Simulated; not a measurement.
# Ge2CeTb2, r2SCAN: a self-consistent calculation at fixed positions

Program: an electronic-structure code (development build), plane waves with its own PAW datasets. The cell is a known structure type with other elements put in, at an estimated volume. It was generated, and needn't be a real material.

## Input

Lengths are in Å, energies in eV and positions fractional. Keys for the starting density, mixing and convergence are left out.

```yaml
crystal:
  lattice:
    - [0.0, 4.583074, 0.0]
    - [4.583074, 0.0, 0.0]
    - [2.291537, 2.291537, -5.67807]
  atoms:
    - { symbol: Ge, position: [0.375, 0.375, 0.25] }
    - { symbol: Ge, position: [0.625, 0.625, 0.75] }
    - { symbol: Ce, position: [0.0, 0.0, 0.0] }
    - { symbol: Tb, position: [0.75, 0.25, 0.5] }
    - { symbol: Tb, position: [0.25, 0.75, 0.5] }
kpoints:
  mp_grid: { grid: [4, 4, 3], shift: [0.5, 0.5, 0.0] }
magnetization:
  spin_polarized: false
scf:
  occupations: { method: gaussian, width: 0.1706 }
  lower_state_search: standard
hamiltonian:
  pseudopotentials: { kind: paw }
  xc: r2scan
basis:
  ecutwfc: 500
```

## Result

- Free energy: -35099.4365 eV per cell, -7019.8873 eV per atom (its zero depends on the PAW datasets)
- Energy extrapolated to zero smearing: -35099.3415 eV per cell
- Valence electrons: 78
- k-points at the start of the run: 16
- Spin: not polarised

Electrons near each atom are the smooth valence density's integral over a sphere (radii in Å: Ge 1.40, Ce 1.40, Tb 1.40). The spheres may overlap, only waves up to 11 Å⁻¹ are summed, and the values aren't ionic charges.

| Atom | Electrons |
|---|---|
| Ge 1 | 13.25 |
| Ge 2 | 13.25 |
| Ce 3 | 9.21 |
| Tb 4 | 17.15 |
| Tb 5 | 17.15 |

Long-wave Fourier components of the smooth valence density, as its integral over the cell times exp(-iG·r), in electrons:

| h k l | d, Å | Re | Im |
|---|---|---|---|
| 0 0 1 | 5.678 | -23.5 | 0.00 |
| 0 1 0 | 4.250 | -9.15 | 0.00 |
| 0 1 1 | 4.250 | -9.15 | 0.00 |
| 1 0 0 | 4.250 | -9.15 | 0.00 |
| 1 0 1 | 4.250 | -9.15 | 0.00 |
| 1 1 1 | 3.241 | 0.96 | 0.00 |
| 1 -1 0 | 3.241 | 0.96 | 0.00 |
| 0 1 2 | 2.919 | 17.9 | 0.00 |
| 0 1 -1 | 2.919 | 17.9 | 0.00 |
| 1 0 2 | 2.919 | 17.9 | 0.00 |
| 1 0 -1 | 2.919 | 17.9 | 0.00 |
| 0 0 2 | 2.839 | 7.25 | 0.00 |
| 1 1 0 | 2.815 | 25.9 | 0.00 |
| 1 1 2 | 2.815 | 25.9 | 0.00 |

This state isn't known to be the ground state.
